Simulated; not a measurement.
# Se4Sb2Tl2, PBEsol: a self-consistent calculation at fixed positions

Program: an electronic-structure code (development build), plane waves with its own PAW datasets. The cell is strained, with displaced atoms. It was generated, and needn't be a real material.

## Input

Lengths are in Å, energies in eV and positions fractional. Keys for the starting density, mixing and convergence are left out.

```yaml
crystal:
  lattice:
    - [4.262335, 0.025259, 0.009016]
    - [0.027193, 4.652567, -0.028378]
    - [0.025882, -0.075674, 12.251736]
  atoms:
    - { symbol: Se, position: [0.996944, 0.497264, 0.272247] }
    - { symbol: Se, position: [0.498937, 0.49952, 0.772455] }
    - { symbol: Se, position: [0.008417, 0.49119, 0.723732] }
    - { symbol: Se, position: [0.496923, 0.495863, 0.232919] }
    - { symbol: Sb, position: [0.995599, 0.996693, 0.998372] }
    - { symbol: Sb, position: [0.500349, 0.004169, 0.499569] }
    - { symbol: Tl, position: [0.501329, 0.500838, 0.996956] }
    - { symbol: Tl, position: [0.007235, 0.500566, 0.498579] }
kpoints:
  mp_grid: { grid: [4, 4, 2], shift: [0.5, 0.5, 0.0] }
magnetization:
  spin_polarized: false
scf:
  occupations: { method: fermi_dirac }
  lower_state_search: "off"
hamiltonian:
  pseudopotentials: { kind: paw }
  xc: pbesol
basis:
  ecutwfc: 420
```

## Result

- Free energy: -57098.8347 eV per cell, -7137.3543 eV per atom (its zero depends on the PAW datasets)
- Energy extrapolated to zero smearing: -57098.7149 eV per cell
- Valence electrons: 120
- k-points at the start of the run: 16
- Spin: not polarised

Electrons near each atom are the smooth valence density's integral over a sphere (radii in Å: Se 1.40, Sb 1.40, Tl 1.40). The spheres may overlap, only waves up to 11 Å⁻¹ are summed, and the values aren't ionic charges.

| Atom | Electrons |
|---|---|
| Se 1 | 15.36 |
| Se 2 | 15.30 |
| Se 3 | 15.29 |
| Se 4 | 15.34 |
| Sb 5 | 12.92 |
| Sb 6 | 12.92 |
| Tl 7 | 11.26 |
| Tl 8 | 11.29 |

Long-wave Fourier components of the smooth valence density, as the integral over the cell of the density times exp(-iG·r), in electrons:

| h k l | d, Å | Re | Im |
|---|---|---|---|
| 0 0 1 | 12.251 | -0.87 | 0.10 |
| 0 0 2 | 6.125 | -7.64 | 1.19 |
| 0 1 0 | 4.652 | -49.3 | -1.33 |
| 0 1 -1 | 4.367 | 0.54 | 0.51 |
| 0 1 1 | 4.331 | 0.91 | 0.79 |
| 1 0 0 | 4.262 | -0.04 | -0.78 |
| 0 0 3 | 4.084 | 1.95 | 1.42 |
| 1 0 1 | 4.031 | -2.35 | 0.68 |
| 1 0 -1 | 4.020 | -3.81 | 0.91 |
| 0 1 -2 | 3.727 | 50.9 | 1.62 |
| 0 1 2 | 3.683 | 50.2 | 0.78 |
| 1 0 2 | 3.506 | 0.07 | -0.70 |
| 1 0 -2 | 3.491 | 0.66 | 2.04 |
| 1 1 0 | 3.161 | 0.00 | 1.16 |

This state isn't known to be the ground state.
